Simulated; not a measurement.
# S2CrNa, PBE: a self-consistent calculation at fixed positions

Program: an electronic-structure code (development build), plane waves with its own PAW datasets. The cell is a known structure type with other elements put in, at an estimated volume. It was generated, and needn't be a real material.

## Input

Lengths are in Å, energies in eV and positions fractional. Keys for the starting density, mixing and convergence are left out.

```yaml
crystal:
  lattice:
    - [0.0, 3.37648958, 0.0]
    - [3.14627473, -1.68824428, 0.0]
    - [-0.83507859, 1.68824428, -6.18157312]
  atoms:
    - { symbol: S, position: [0.278, 0.761, 0.205] }
    - { symbol: S, position: [0.722, 0.239, 0.795] }
    - { symbol: Cr, position: [0.0, 0.0, 0.0], spin: 3, spin_axis: [1.0, 0.0, 0.0] }
    - { symbol: Na, position: [0.5, 0.5, 0.5] }
kpoints:
  mp_grid: { grid: [6, 6, 3], shift: [0.5, 0.0, 0.5] }
magnetization:
  noncollinear: true
  spin_orbit: false
  spin_spiral: { q: [0.166667, 0.0, 0.0] }
scf:
  occupations: { method: gaussian, width: 0.1399 }
hamiltonian:
  pseudopotentials: { kind: paw }
  xc: pbe
basis:
  ecutwfc: 420
```

## Result

- Free energy: -6671.7719 eV per cell, -1667.9430 eV per atom (its zero depends on the PAW datasets)
- Energy extrapolated to zero smearing: -6671.7719 eV per cell
- Valence electrons: 35
- k-points at the start of the run: 54
- Spin: spinor wavefunctions

Electrons near each atom are the smooth valence density's integral over a sphere (radii in Å: S 1.32, Cr 1.40, Na 1.40). The spheres may overlap, only waves up to 11 Å⁻¹ are summed, and the values aren't ionic charges. The spin moments are the program's own, under a smooth weight round each atom that overlaps its neighbours', so an atom can show some of a neighbour's spin and they needn't add up to the total. Each is in the spiral's frame at its atom.

| Atom | Electrons | Spin moment (x, y, z), μB |
|---|---|---|
| S 1 | 5.53 | 0.04, 0.01, 0.00 |
| S 2 | 5.53 | 0.04, -0.01, 0.00 |
| Cr 3 | 13.59 | 2.55, 0.00, 0.00 |
| Na 4 | 8.43 | 0.00, 0.00, 0.00 |

Long-wave Fourier components of the smooth valence density, as the integral over the cell of the density times exp(-iG·r), in electrons:

| h k l | d, Å | Re | Im |
|---|---|---|---|
| 0 0 1 | 6.182 | 7.13 | 0.00 |
| 0 1 0 | 3.118 | 3.25 | 0.00 |
| 0 0 2 | 3.091 | 11.5 | 0.00 |
| 0 1 -1 | 2.947 | 11.0 | 0.00 |
| 1 -1 1 | 2.930 | 1.72 | 0.00 |
| 1 0 0 | 2.930 | 1.73 | 0.00 |
| 1 -1 0 | 2.846 | 10.7 | 0.00 |
| 1 0 1 | 2.846 | 10.7 | 0.00 |
| 0 1 1 | 2.645 | 19.0 | 0.00 |
| 1 -1 2 | 2.485 | 17.4 | 0.00 |
| 1 0 -1 | 2.485 | 17.4 | 0.00 |
| 0 1 -2 | 2.359 | 0.02 | 0.00 |
| 1 0 2 | 2.339 | 0.72 | 0.00 |
| 1 -1 -1 | 2.339 | 0.71 | 0.00 |

This state isn't known to be the ground state.
